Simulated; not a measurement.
# RhF2, a composed functional: a self-consistent calculation at fixed positions

Program: an electronic-structure code (development build), plane waves with its own PAW datasets. The system is an isolated atom, molecule or cluster in a periodic box.

## Input

Lengths are in Å, energies in eV and positions fractional. Keys for the starting density, mixing and convergence are left out.

```yaml
crystal:
  lattice:
    - [10.699169, 0.0, 0.0]
    - [0.0, 10.699169, 0.0]
    - [0.0, 0.0, 10.699169]
  atoms:
    - { symbol: Rh, position: [0.5, 0.5, 0.5] }
    - { symbol: F, position: [0.443178803, 0.621888504, 0.596029531] }
    - { symbol: F, position: [0.633969222, 0.48826431, 0.596029531] }
kpoints:
  mp_grid: { grid: [1, 1, 1], shift: [0, 0, 0] }
magnetization:
  spin_polarized: false
scf:
  occupations: { method: fermi_dirac }
hamiltonian:
  pseudopotentials: { kind: paw }
  xc: { preset: r2scan0, exx: 0.301 }
total_charge: 1
basis:
  ecutwfc: 500
```

## Result

- Free energy: -8017.9543 eV per cell, -2672.6514 eV per atom (its zero depends on the PAW datasets)
- Valence electrons: 30
- k-points at the start of the run: 1
- Spin: not polarised

Electrons near each atom are the smooth valence density's integral over a sphere (radii in Å: Rh 1.40, F 0.96). The spheres may overlap, only waves up to 11 Å⁻¹ are summed, and the values aren't ionic charges.

| Atom | Electrons |
|---|---|
| Rh 1 | 16.29 |
| F 2 | 6.71 |
| F 3 | 6.71 |

Long-wave Fourier components of the smooth valence density, as its integral over the cell times exp(-iG·r), in electrons:

| h k l | d, Å | Re | Im |
|---|---|---|---|
| 0 0 1 | 10.699 | -26.7 | 8.03 |
| 0 1 0 | 10.699 | -27.2 | 4.38 |
| 1 0 0 | 10.699 | -26.4 | 2.81 |
| 0 1 1 | 7.566 | 21.9 | -10.3 |
| 0 1 -1 | 7.566 | 26.8 | 3.21 |
| 1 0 1 | 7.566 | 22.1 | -8.56 |
| 1 0 -1 | 7.566 | 25.3 | 4.03 |
| 1 1 0 | 7.566 | 25.9 | -7.54 |
| 1 -1 0 | 7.566 | 21.8 | 0.76 |
| 1 1 1 | 6.177 | -19.1 | 12.4 |
| 1 1 -1 | 6.177 | -27.4 | -0.20 |
| 1 -1 1 | 6.177 | -20.3 | 3.42 |
| 1 -1 -1 | 6.177 | -19.5 | -4.64 |
| 0 0 2 | 5.350 | 18.4 | -12.4 |

This state isn't known to be the ground state.
